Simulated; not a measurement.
# Os2Mo6, PBE with spin-orbit coupling: a self-consistent calculation at fixed positions

Program: an electronic-structure code (development build), plane waves with its own PAW datasets. The cell matches entry 1522994 of the Crystallography Open Database, at 1.001 times its volume per atom.

## Input

Lengths are in Å, energies in eV and positions fractional. Keys for the starting density, mixing and convergence are left out.

```yaml
crystal:
  lattice:
    - [4.97047884, 0.0, 0.0]
    - [0.0, 4.97047884, 0.0]
    - [0.0, 0.0, 4.97047884]
  atoms:
    - { symbol: Os, position: [0.0, 0.0, 0.0], spin: 2, spin_axis: [-0.93451, 0.24968, -0.25366] }
    - { symbol: Os, position: [0.5, 0.5, 0.5], spin: 2, spin_axis: [-0.93451, 0.24968, -0.25366] }
    - { symbol: Mo, position: [0.25, 0.0, 0.5], spin: 2, spin_axis: [-0.93451, 0.24968, -0.25366] }
    - { symbol: Mo, position: [0.5, 0.75, 0.0], spin: 2, spin_axis: [-0.93451, 0.24968, -0.25366] }
    - { symbol: Mo, position: [0.75, 0.0, 0.5], spin: 2, spin_axis: [-0.93451, 0.24968, -0.25366] }
    - { symbol: Mo, position: [0.5, 0.25, 0.0], spin: 2, spin_axis: [-0.93451, 0.24968, -0.25366] }
    - { symbol: Mo, position: [0.0, 0.5, 0.75], spin: 2, spin_axis: [-0.93451, 0.24968, -0.25366] }
    - { symbol: Mo, position: [0.0, 0.5, 0.25], spin: 2, spin_axis: [-0.93451, 0.24968, -0.25366] }
kpoints:
  mp_grid: { grid: [4, 4, 4], shift: [0.5, 0.5, 0.5] }
magnetization:
  noncollinear: true
  spin_orbit: true
scf:
  occupations: { method: fermi_dirac, width: 0.0118 }
hamiltonian:
  pseudopotentials: { kind: paw_fr }
  xc: pbe
basis:
  ecutwfc: 420
```

## Result

- Free energy: -52571.0825 eV per cell, -6571.3853 eV per atom (its zero depends on the PAW datasets)
- Energy extrapolated to zero smearing: -52571.0823 eV per cell
- Valence electrons: 116
- k-points at the start of the run: 32
- Spin: spinor wavefunctions, with every site's spin moment under 0.01 μB

Electrons near each atom are the smooth valence density's integral over a sphere (radii in Å: Os 1.40, Mo 1.40). The spheres may overlap, only waves up to 11 Å⁻¹ are summed, and the values aren't ionic charges.

| Atom | Electrons |
|---|---|
| Os 1 | 15.04 |
| Os 2 | 15.04 |
| Mo 3 | 12.93 |
| Mo 4 | 12.93 |
| Mo 5 | 12.93 |
| Mo 6 | 12.93 |
| Mo 7 | 12.93 |
| Mo 8 | 12.93 |

Long-wave Fourier components of the smooth valence density, as its integral over the cell times exp(-iG·r), in electrons:

| h k l | d, Å | Re | Im |
|---|---|---|---|
| 0 1 1 | 3.515 | 3.04 | 0.00 |
| 0 1 -1 | 3.515 | 3.04 | 0.00 |
| 1 0 1 | 3.515 | 3.04 | 0.00 |
| 1 0 -1 | 3.515 | 3.04 | 0.00 |
| 1 1 0 | 3.515 | 3.04 | 0.00 |
| 1 -1 0 | 3.515 | 3.04 | 0.00 |
| 0 0 2 | 2.485 | 26.9 | 0.00 |
| 0 2 0 | 2.485 | 26.9 | 0.00 |
| 2 0 0 | 2.485 | 26.9 | 0.00 |
| 0 1 2 | 2.223 | 20.7 | 0.00 |
| 0 1 -2 | 2.223 | 20.7 | 0.00 |
| 0 2 1 | 2.223 | -20.7 | 0.00 |
| 0 2 -1 | 2.223 | -20.7 | 0.00 |
| 1 0 2 | 2.223 | -20.7 | 0.00 |

This state isn't known to be the ground state.
